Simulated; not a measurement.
# PSiCH5, a composed functional: a self-consistent calculation at fixed positions

Program: an electronic-structure code (development build), plane waves with its own PAW datasets. The system is an isolated atom, molecule or cluster in a periodic box.

## Input

Lengths are in Å, energies in eV and positions fractional. Keys for the starting density, mixing and convergence are left out.

```yaml
crystal:
  lattice:
    - [11.214547, 0.0, 0.0]
    - [0.0, 10.529246, 0.0]
    - [0.0, 0.0, 11.830289]
  atoms:
    - { symbol: P, position: [0.555315891, 0.450496649, 0.35602068] }
    - { symbol: Si, position: [0.555910217, 0.546069046, 0.490509957] }
    - { symbol: C, position: [0.426397241, 0.530679074, 0.58937074] }
    - { symbol: H, position: [0.463968579, 0.371515008, 0.330657437] }
    - { symbol: H, position: [0.651187614, 0.628484992, 0.517333588] }
    - { symbol: H, position: [0.448622415, 0.574956275, 0.669342563] }
    - { symbol: H, position: [0.405835585, 0.435784104, 0.606365226] }
    - { symbol: H, position: [0.348812386, 0.57605914, 0.554749745] }
kpoints:
  mp_grid: { grid: [1, 1, 1], shift: [0.0, 0.0, 0.0] }
magnetization:
  spin_polarized: false
scf:
  occupations: { method: fixed }
  lower_state_search: "off"
hamiltonian:
  pseudopotentials: { kind: paw }
  xc:
    exchange: { pbe: { weight: 1.0, kappa: 0.783, mu: 0.2343 } }
    correlation: pbe
basis:
  ecutwfc: 420
```

## Result

- Free energy: -1725.5866 eV per cell, -215.6983 eV per atom (its zero depends on the PAW datasets)
- Valence electrons: 18
- k-points at the start of the run: 1
- Spin: not polarised

Electrons near each atom are the smooth valence density's integral over a sphere (radii in Å: P 1.39, Si 1.40, C 1.06, H 0.66). The spheres may overlap, only waves up to 11 Å⁻¹ are summed, and the values aren't ionic charges.

| Atom | Electrons |
|---|---|
| P 1 | 5.02 |
| Si 2 | 4.25 |
| C 3 | 4.59 |
| H 4 | 0.77 |
| H 5 | 0.75 |
| H 6 | 0.88 |
| H 7 | 0.92 |
| H 8 | 0.88 |

Long-wave Fourier components of the smooth valence density, as its integral over the cell times exp(-iG·r), in electrons:

| h k l | d, Å | Re | Im |
|---|---|---|---|
| 0 0 1 | 11.830 | -13.4 | -0.99 |
| 1 0 0 | 11.214 | -15.0 | 0.16 |
| 0 1 0 | 10.529 | -15.6 | 0.78 |
| 1 0 1 | 8.139 | 13.8 | 0.97 |
| 1 0 -1 | 8.139 | 8.18 | -1.10 |
| 0 1 1 | 7.865 | 9.28 | -0.72 |
| 0 1 -1 | 7.865 | 13.9 | -1.90 |
| 1 1 0 | 7.676 | 13.1 | -0.23 |
| 1 -1 0 | 7.676 | 12.9 | 0.45 |
| 1 1 1 | 6.439 | -10.1 | -0.03 |
| 1 1 -1 | 6.439 | -8.89 | 1.29 |
| 1 -1 1 | 6.439 | -14.3 | -1.66 |
| 1 -1 -1 | 6.439 | -5.15 | -0.36 |
| 0 0 2 | 5.915 | 4.17 | -0.58 |

This state isn't known to be the ground state.
